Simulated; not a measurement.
# Eu4Ga4Ge4, a composed functional: a self-consistent calculation at fixed positions

Program: an electronic-structure code (development build), plane waves with its own PAW datasets. The cell is a known structure type with other elements put in, at an estimated volume. It was generated, and needn't be a real material.

## Input

Lengths are in Å, energies in eV and positions fractional. Keys for the starting density, mixing and convergence are left out.

```yaml
crystal:
  lattice:
    - [4.318022, 0.0, 0.0]
    - [-2.159011, 3.739518, 0.0]
    - [0.0, 0.0, 17.243263]
  atoms:
    - { symbol: Eu, position: [0.0, 0.0, 0.0] }
    - { symbol: Eu, position: [0.0, 0.0, 0.5] }
    - { symbol: Eu, position: [0.0, 0.0, 0.25] }
    - { symbol: Eu, position: [0.0, 0.0, 0.75] }
    - { symbol: Ga, position: [0.6667, 0.3333, 0.16205] }
    - { symbol: Ga, position: [0.3334, 0.6667, 0.66205] }
    - { symbol: Ga, position: [0.6667, 0.3333, 0.33795] }
    - { symbol: Ga, position: [0.3333, 0.6666, 0.83795] }
    - { symbol: Ge, position: [0.3333, 0.6667, 0.11684] }
    - { symbol: Ge, position: [0.6666, 0.3333, 0.61684] }
    - { symbol: Ge, position: [0.3333, 0.6667, 0.38316] }
    - { symbol: Ge, position: [0.6667, 0.3334, 0.88316] }
kpoints:
  mp_grid: { grid: [5, 5, 1], shift: [0.0, 0.0, 0.0] }
magnetization:
  spin_polarized: false
scf:
  occupations: { method: fermi_dirac }
  lower_state_search: "off"
hamiltonian:
  pseudopotentials: { kind: paw }
  xc: { exchange: { slater: 0.29, rpbe: 0.71 }, correlation: lyp }
basis:
  ecutwfc: 420
```

## Result

- Free energy: -66812.7516 eV per cell, -5567.7293 eV per atom (its zero depends on the PAW datasets)
- Energy extrapolated to zero smearing: -66811.1941 eV per cell
- Valence electrons: 176
- k-points at the start of the run: 9
- Spin: not polarised

Electrons near each atom are the smooth valence density's integral over a sphere (radii in Å: Eu 1.40, Ga 1.40, Ge 1.40). The spheres may overlap, only waves up to 11 Å⁻¹ are summed, and the values aren't ionic charges.

| Atom | Electrons |
|---|---|
| Eu 1 | 14.77 |
| Eu 2 | 14.77 |
| Eu 3 | 14.78 |
| Eu 4 | 14.78 |
| Ga 5 | 12.18 |
| Ga 6 | 12.18 |
| Ga 7 | 12.18 |
| Ga 8 | 12.18 |
| Ge 9 | 13.01 |
| Ge 10 | 13.01 |
| Ge 11 | 13.01 |
| Ge 12 | 13.01 |

Long-wave Fourier components of the smooth valence density, as its integral over the cell times exp(-iG·r), in electrons:

| h k l | d, Å | Re | Im |
|---|---|---|---|
| 0 0 2 | 8.622 | -16.8 | 0.00 |
| 0 0 4 | 4.311 | -20.6 | 0.00 |
| 1 0 0 | 3.740 | 3.57 | 0.00 |
| 0 1 0 | 3.740 | 3.57 | 0.00 |
| 1 -1 0 | 3.740 | 3.56 | 0.00 |
| 1 0 1 | 3.655 | 4.64 | -0.01 |
| 1 0 -1 | 3.655 | -4.62 | 0.01 |
| 0 1 1 | 3.655 | -4.64 | -0.01 |
| 0 1 -1 | 3.655 | 4.62 | 0.01 |
| 1 -1 1 | 3.655 | -4.63 | 0.02 |
| 1 -1 -1 | 3.655 | 4.63 | -0.02 |
| 1 0 2 | 3.431 | 6.56 | 0.01 |
| 1 0 -2 | 3.431 | 6.56 | -0.01 |
| 0 1 2 | 3.431 | 6.56 | -0.01 |

This state isn't known to be the ground state.
